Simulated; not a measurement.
# Mg4I7Br, PBE: a self-consistent calculation at fixed positions

Program: an electronic-structure code (development build), plane waves with its own PAW datasets. The cell is a crystal's, with a point defect. It was generated, and needn't be a real material.

## Input

Lengths are in Å, energies in eV and positions fractional. Keys for the starting density, mixing and convergence are left out.

```yaml
crystal:
  lattice:
    - [4.084941, 0.004121, -6.835794]
    - [-3.977972, 6.957354, 0.06043]
    - [3.997454, 0.068886, 6.782837]
  atoms:
    - { symbol: Mg, position: [0.987113, 0.004822, 0.996005] }
    - { symbol: Mg, position: [0.997442, 0.496005, 0.992831] }
    - { symbol: Mg, position: [0.498511, 0.998682, 0.502093] }
    - { symbol: Mg, position: [0.502806, 0.498486, 0.515568] }
    - { symbol: I, position: [0.303681, 0.336575, 0.056738] }
    - { symbol: Br, position: [0.266188, 0.834697, 0.021748] }
    - { symbol: I, position: [0.778502, 0.316907, 0.528768] }
    - { symbol: I, position: [0.788099, 0.834769, 0.52667] }
    - { symbol: I, position: [0.212641, 0.159981, 0.449749] }
    - { symbol: I, position: [0.210829, 0.669912, 0.472823] }
    - { symbol: I, position: [0.706117, 0.172412, 0.943952] }
    - { symbol: I, position: [0.723626, 0.681839, 0.961898] }
kpoints:
  mp_grid: { grid: [3, 3, 3], shift: [0.0, 0.5, 0.5] }
magnetization:
  spin_polarized: false
scf:
  occupations: { method: fermi_dirac }
  lower_state_search: "off"
hamiltonian:
  pseudopotentials: { kind: paw }
  xc: pbe
basis:
  ecutwfc: 420
```

## Result

- Free energy: -63081.4244 eV per cell, -5256.7854 eV per atom (its zero depends on the PAW datasets)
- Energy extrapolated to zero smearing: -63081.4244 eV per cell
- Valence electrons: 166
- k-points at the start of the run: 14
- Spin: not polarised

Electrons near each atom are the smooth valence density's integral over a sphere (radii in Å: Mg 1.40, I 1.40, Br 1.40). The spheres may overlap, only waves up to 11 Å⁻¹ are summed, and the values aren't ionic charges.

| Atom | Electrons |
|---|---|
| Mg 1 | 8.88 |
| Mg 2 | 8.80 |
| Mg 3 | 8.89 |
| Mg 4 | 8.87 |
| I 5 | 15.14 |
| Br 6 | 6.06 |
| I 7 | 15.16 |
| I 8 | 15.14 |
| I 9 | 15.18 |
| I 10 | 15.14 |
| I 11 | 15.18 |
| I 12 | 15.18 |

Long-wave Fourier components of the smooth valence density, as its integral over the cell times exp(-iG·r), in electrons:

| h k l | d, Å | Re | Im |
|---|---|---|---|
| 0 1 0 | 6.993 | -1.69 | -8.26 |
| 1 0 -1 | 6.809 | 37.8 | 10.1 |
| 1 0 0 | 6.279 | 1.20 | 10.3 |
| 0 0 1 | 6.246 | -10.0 | 2.31 |
| 1 -1 0 | 6.226 | 8.53 | 0.44 |
| 0 1 -1 | 6.145 | -1.96 | -8.04 |
| 1 -1 -1 | 4.902 | 9.50 | 8.13 |
| 1 1 -1 | 4.854 | -8.22 | 1.53 |
| 1 -1 1 | 4.040 | 8.36 | -5.19 |
| 0 1 1 | 3.902 | -8.25 | -5.13 |
| 1 1 0 | 3.898 | -3.94 | 9.64 |
| 1 -2 0 | 3.859 | 6.95 | -7.70 |
| 0 2 -1 | 3.828 | 2.38 | -3.51 |
| 2 0 -1 | 3.828 | 7.36 | 0.68 |

This state isn't known to be the ground state.
